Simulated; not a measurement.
# Ga3Mg3La2, r2SCAN: a self-consistent calculation at fixed positions

Program: an electronic-structure code (development build), plane waves with its own PAW datasets. The cell is a crystal's, with a point defect. It was generated, and needn't be a real material.

## Input

Lengths are in Å, energies in eV and positions fractional. Keys for the starting density, mixing and convergence are left out.

```yaml
crystal:
  lattice:
    - [7.413129, -0.004979, 0.065152]
    - [-3.710876, 6.66315, -0.055587]
    - [0.03939, -0.016064, 4.711571]
  atoms:
    - { symbol: Ga, position: [0.336035, 0.687229, 0.485] }
    - { symbol: Ga, position: [0.624787, 0.30865, 0.478185] }
    - { symbol: Ga, position: [0.9971, 0.99763, 0.959468] }
    - { symbol: Mg, position: [0.229256, 0.987127, 0.502914] }
    - { symbol: Mg, position: [0.76556, 0.771204, 0.516981] }
    - { symbol: Mg, position: [0.97548, 0.244275, 0.483863] }
    - { symbol: La, position: [0.563491, 0.009689, 0.006815] }
    - { symbol: La, position: [0.447645, 0.422699, 0.982942] }
kpoints:
  mp_grid: { grid: [3, 3, 4], shift: [0.0, 0.0, 0.0] }
magnetization:
  spin_polarized: false
scf:
  occupations: { method: fermi_dirac }
  lower_state_search: "off"
hamiltonian:
  pseudopotentials: { kind: paw }
  xc: r2scan
basis:
  ecutwfc: 500
```

## Result

- Free energy: -29680.6333 eV per cell, -3710.0792 eV per atom (its zero depends on the PAW datasets)
- Energy extrapolated to zero smearing: -29680.5184 eV per cell
- Valence electrons: 91
- k-points at the start of the run: 19
- Spin: not polarised

Electrons near each atom are the smooth valence density's integral over a sphere (radii in Å: Ga 1.40, Mg 1.40, La 1.40). The spheres may overlap, only waves up to 11 Å⁻¹ are summed, and the values aren't ionic charges.

| Atom | Electrons |
|---|---|
| Ga 1 | 11.87 |
| Ga 2 | 12.06 |
| Ga 3 | 11.94 |
| Mg 4 | 8.95 |
| Mg 5 | 8.87 |
| Mg 6 | 8.78 |
| La 7 | 8.21 |
| La 8 | 8.16 |

Long-wave Fourier components of the smooth valence density, as its integral over the cell times exp(-iG·r), in electrons:

| h k l | d, Å | Re | Im |
|---|---|---|---|
| 0 1 0 | 6.660 | 14.6 | -3.84 |
| 1 -1 0 | 6.481 | 8.76 | 0.42 |
| 1 0 0 | 6.474 | -7.59 | 0.42 |
| 0 0 1 | 4.711 | -22.5 | 0.88 |
| 0 1 -1 | 3.859 | 10.9 | -6.18 |
| 1 -1 1 | 3.844 | 13.6 | 7.46 |
| 0 1 1 | 3.834 | 7.21 | -0.30 |
| 1 0 1 | 3.830 | 2.54 | 4.01 |
| 1 -2 0 | 3.811 | 14.1 | -9.35 |
| 1 1 0 | 3.807 | 24.0 | -3.88 |
| 1 0 -1 | 3.788 | 2.96 | -2.16 |
| 1 -1 -1 | 3.778 | 12.4 | -3.57 |
| 2 -1 0 | 3.706 | 19.0 | 14.0 |
| 0 2 0 | 3.330 | -4.19 | 5.72 |

This state isn't known to be the ground state.
